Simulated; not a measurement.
# NdF3Cs, PBEsol +U with spin-orbit coupling: a self-consistent calculation at fixed positions

Program: an electronic-structure code (development build), plane waves with its own PAW datasets. The cell is a known structure type with other elements put in, at an estimated volume, with no exact symmetry. It was generated, and needn't be a real material.

## Input

Lengths are in Å, energies in eV and positions fractional. Keys for the starting density, mixing and convergence are left out.

```yaml
crystal:
  lattice:
    - [5.0855969, 0.0, 0.0]
    - [0.0, 5.0855969, 0.0]
    - [0.0, 0.0, 5.0855969]
  atoms:
    - { symbol: Nd, position: [0.001942288, 0.006273368, 0.015688412] }
    - { symbol: F, position: [0.502657593, 0.999928893, 0.988853093] }
    - { symbol: F, position: [0.99999769, 0.497508426, 0.003295101] }
    - { symbol: F, position: [0.993077861, 0.98911042, 0.50433761] }
    - { symbol: Cs, position: [0.504525192, 0.492476408, 0.496347255] }
kpoints:
  mp_grid: { grid: [4, 4, 4], shift: [0.0, 0.0, 0.0] }
magnetization:
  noncollinear: true
  spin_orbit: true
scf:
  occupations: { method: fermi_dirac }
hamiltonian:
  pseudopotentials: { kind: paw_fr }
  xc: pbesol
  hubbard:
    projectors: all-electron-ortho-atomic
    sites: [{ species: Nd, l: f, u: 3.1, j: 0.67 }]
basis:
  ecutwfc: 420
```

## Result

- Free energy: -15239.3982 eV per cell, -3047.8796 eV per atom (its zero depends on the PAW datasets)
- Energy extrapolated to zero smearing: -15239.3537 eV per cell
- Valence electrons: 44
- k-points at the start of the run: 36
- Spin: spinor wavefunctions, with every site's spin moment under 0.01 μB

Electrons near each atom are the smooth valence density's integral over a sphere (radii in Å: Nd 1.40, F 0.96, Cs 1.40). The spheres may overlap, only waves up to 11 Å⁻¹ are summed, and the values aren't ionic charges.

| Atom | Electrons |
|---|---|
| Nd 1 | 11.53 |
| F 2 | 6.65 |
| F 3 | 6.65 |
| F 4 | 6.65 |
| Cs 5 | 6.66 |

Eigenvalues of the Hubbard occupation matrices (spin and orbital together):

- Nd 1 4f: 0.00 0.00 0.00 0.00 0.00 0.00 0.01 0.01 0.01 0.01 0.89 0.89 0.98 0.98

Long-wave Fourier components of the smooth valence density, as its integral over the cell times exp(-iG·r), in electrons:

| h k l | d, Å | Re | Im |
|---|---|---|---|
| 0 0 1 | 5.086 | 11.0 | -0.64 |
| 0 1 0 | 5.086 | 11.0 | -0.33 |
| 1 0 0 | 5.086 | 11.0 | 0.44 |
| 0 1 1 | 3.596 | 6.05 | -0.63 |
| 0 1 -1 | 3.596 | 6.14 | -0.64 |
| 1 0 1 | 3.596 | 6.10 | -1.47 |
| 1 0 -1 | 3.596 | 6.14 | 0.71 |
| 1 1 0 | 3.596 | 6.09 | 0.34 |
| 1 -1 0 | 3.596 | 6.13 | -0.04 |
| 1 1 1 | 2.936 | -12.7 | -1.85 |
| 1 1 -1 | 2.936 | -12.6 | -0.16 |
| 1 -1 1 | 2.936 | -12.7 | -0.13 |
| 1 -1 -1 | 2.936 | -12.7 | 1.55 |
| 0 0 2 | 2.543 | 22.2 | -0.77 |

A later search on this cell and these settings reached a lower state, so the state above isn't the ground state. An open f shell has many self-consistent states, and a run often ends in a higher one.
